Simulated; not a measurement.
# Al2O2Cl2Hg4Sr2, a composed functional: a self-consistent calculation at fixed positions

Program: an electronic-structure code (development build), plane waves with its own PAW datasets. The cell is a stack of two films. It was generated, and needn't be a real material.

## Input

Lengths are in Å, energies in eV and positions fractional. Keys for the starting density, mixing and convergence are left out.

```yaml
crystal:
  lattice:
    - [3.581847, 0.020878, -0.038654]
    - [0.038628, 6.498752, 0.165266]
    - [-0.137559, 0.317876, 12.065874]
  atoms:
    - { symbol: Al, position: [0.513925, 0.131628, 0.277161] }
    - { symbol: Al, position: [0.061472, 0.965704, 0.093666] }
    - { symbol: O, position: [0.023894, 0.977508, 0.268216] }
    - { symbol: O, position: [0.51952, 0.105341, 0.081005] }
    - { symbol: Cl, position: [0.059891, 0.36111, 0.261899] }
    - { symbol: Cl, position: [0.54169, 0.732114, 0.089418] }
    - { symbol: Hg, position: [0.56847, 0.128534, 0.548918] }
    - { symbol: Hg, position: [0.514726, 0.648613, 0.849275] }
    - { symbol: Hg, position: [0.55166, 0.648107, 0.659346] }
    - { symbol: Hg, position: [0.515452, 0.157649, 0.929698] }
    - { symbol: Sr, position: [0.025383, 0.651515, 0.455671] }
    - { symbol: Sr, position: [0.043987, 0.150178, 0.750932] }
kpoints:
  mp_grid: { grid: [5, 3, 2], shift: [0.5, 0.0, 0.0] }
magnetization:
  spin_polarized: false
scf:
  occupations: { method: gaussian, width: 0.0173 }
  lower_state_search: "off"
hamiltonian:
  pseudopotentials: { kind: paw }
  xc: { exchange: r2scan, correlation: pbe }
basis:
  ecutwfc: 500
```

## Result

- Free energy: -66800.6742 eV per cell, -5566.7228 eV per atom (its zero depends on the PAW datasets)
- Energy extrapolated to zero smearing: -66800.6734 eV per cell
- Valence electrons: 132
- k-points at the start of the run: 16
- Spin: not polarised

Electrons near each atom are the smooth valence density's integral over a sphere (radii in Å: Al 1.40, O 0.95, Cl 1.28, Hg 1.40, Sr 1.40). The spheres may overlap, only waves up to 11 Å⁻¹ are summed, and the values aren't ionic charges.

| Atom | Electrons |
|---|---|
| Al 1 | 2.18 |
| Al 2 | 2.43 |
| O 3 | 5.69 |
| O 4 | 5.92 |
| Cl 5 | 6.38 |
| Cl 6 | 6.35 |
| Hg 7 | 18.58 |
| Hg 8 | 18.76 |
| Hg 9 | 18.87 |
| Hg 10 | 19.16 |
| Sr 11 | 8.01 |
| Sr 12 | 8.17 |

Long-wave Fourier components of the smooth valence density, as its integral over the cell times exp(-iG·r), in electrons:

| h k l | d, Å | Re | Im |
|---|---|---|---|
| 0 0 1 | 12.052 | 2.38 | 29.9 |
| 0 1 0 | 6.492 | 9.90 | -1.62 |
| 0 0 2 | 6.026 | 4.48 | -0.74 |
| 0 1 1 | 5.843 | -3.36 | -13.3 |
| 0 1 -1 | 5.595 | 13.3 | 5.67 |
| 0 1 2 | 4.535 | 17.6 | -17.6 |
| 0 1 -2 | 4.306 | 10.6 | -8.07 |
| 0 0 3 | 4.017 | -6.67 | 22.6 |
| 1 0 0 | 3.581 | -44.3 | 9.93 |
| 0 1 3 | 3.498 | 16.7 | 8.33 |
| 1 0 -1 | 3.454 | -6.85 | 28.6 |
| 1 0 1 | 3.412 | -21.6 | -35.9 |
| 0 1 -3 | 3.339 | -17.7 | -9.23 |
| 0 2 0 | 3.246 | -15.1 | -61.1 |

This state isn't known to be the ground state.
